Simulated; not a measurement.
# In2Hg2Se4, PBE: a self-consistent calculation at fixed positions

Program: an electronic-structure code (development build), plane waves with its own PAW datasets. The cell is a known structure type with other elements put in, at an estimated volume. It was generated, and needn't be a real material.

## Input

Lengths are in Å, energies in eV and positions fractional. Keys for the starting density, mixing and convergence are left out.

```yaml
crystal:
  lattice:
    - [-3.941583, 3.941583, 3.34217]
    - [3.941583, -3.941583, 3.34217]
    - [3.941583, 3.941583, -3.34217]
  atoms:
    - { symbol: In, position: [0.75, 0.25, 0.5] }
    - { symbol: In, position: [0.25, 0.75, 0.5] }
    - { symbol: Hg, position: [0.25, 0.25, 0.0] }
    - { symbol: Hg, position: [0.75, 0.75, 0.0] }
    - { symbol: Se, position: [0.6714, 0.1714, 0.8428] }
    - { symbol: Se, position: [0.1714, 0.3286, 0.5] }
    - { symbol: Se, position: [0.3286, 0.8286, 0.1572] }
    - { symbol: Se, position: [0.8286, 0.6714, 0.5] }
kpoints:
  mp_grid: { grid: [4, 4, 3], shift: [0.0, 0.0, 0.0] }
magnetization:
  spin_polarized: false
scf:
  occupations: { method: fermi_dirac }
  lower_state_search: "off"
hamiltonian:
  pseudopotentials: { kind: paw }
  xc: pbe
basis:
  ecutwfc: 420
```

## Result

- Free energy: -60700.1861 eV per cell, -7587.5233 eV per atom (its zero depends on the PAW datasets)
- Energy extrapolated to zero smearing: -60700.1226 eV per cell
- Valence electrons: 130
- k-points at the start of the run: 17
- Spin: not polarised

Electrons near each atom are the smooth valence density's integral over a sphere (radii in Å: In 1.40, Hg 1.40, Se 1.40). The spheres may overlap, only waves up to 11 Å⁻¹ are summed, and the values aren't ionic charges.

| Atom | Electrons |
|---|---|
| In 1 | 11.63 |
| In 2 | 11.63 |
| Hg 3 | 18.37 |
| Hg 4 | 18.37 |
| Se 5 | 15.02 |
| Se 6 | 15.02 |
| Se 7 | 15.02 |
| Se 8 | 15.02 |

Long-wave Fourier components of the smooth valence density, as its integral over the cell times exp(-iG·r), in electrons:

| h k l | d, Å | Re | Im |
|---|---|---|---|
| 0 0 1 | 5.574 | 0.29 | 0.00 |
| 1 -1 0 | 5.574 | 0.29 | 0.00 |
| 1 -1 1 | 3.942 | 20.6 | 0.00 |
| 1 -1 -1 | 3.942 | 20.6 | 0.00 |
| 1 1 -1 | 3.342 | 3.08 | 0.00 |
| 0 1 1 | 3.118 | 32.9 | 0.00 |
| 0 1 -2 | 3.118 | -32.9 | 0.00 |
| 1 0 1 | 3.118 | -32.9 | 0.00 |
| 1 0 -2 | 3.118 | 32.9 | 0.00 |
| 1 -2 0 | 3.118 | -32.9 | 0.00 |
| 1 -2 1 | 3.118 | 32.9 | 0.00 |
| 2 -1 0 | 3.118 | 32.9 | 0.00 |
| 2 -1 -1 | 3.118 | -32.9 | 0.00 |
| 0 2 -1 | 2.866 | -19.1 | 0.00 |

This state isn't known to be the ground state.
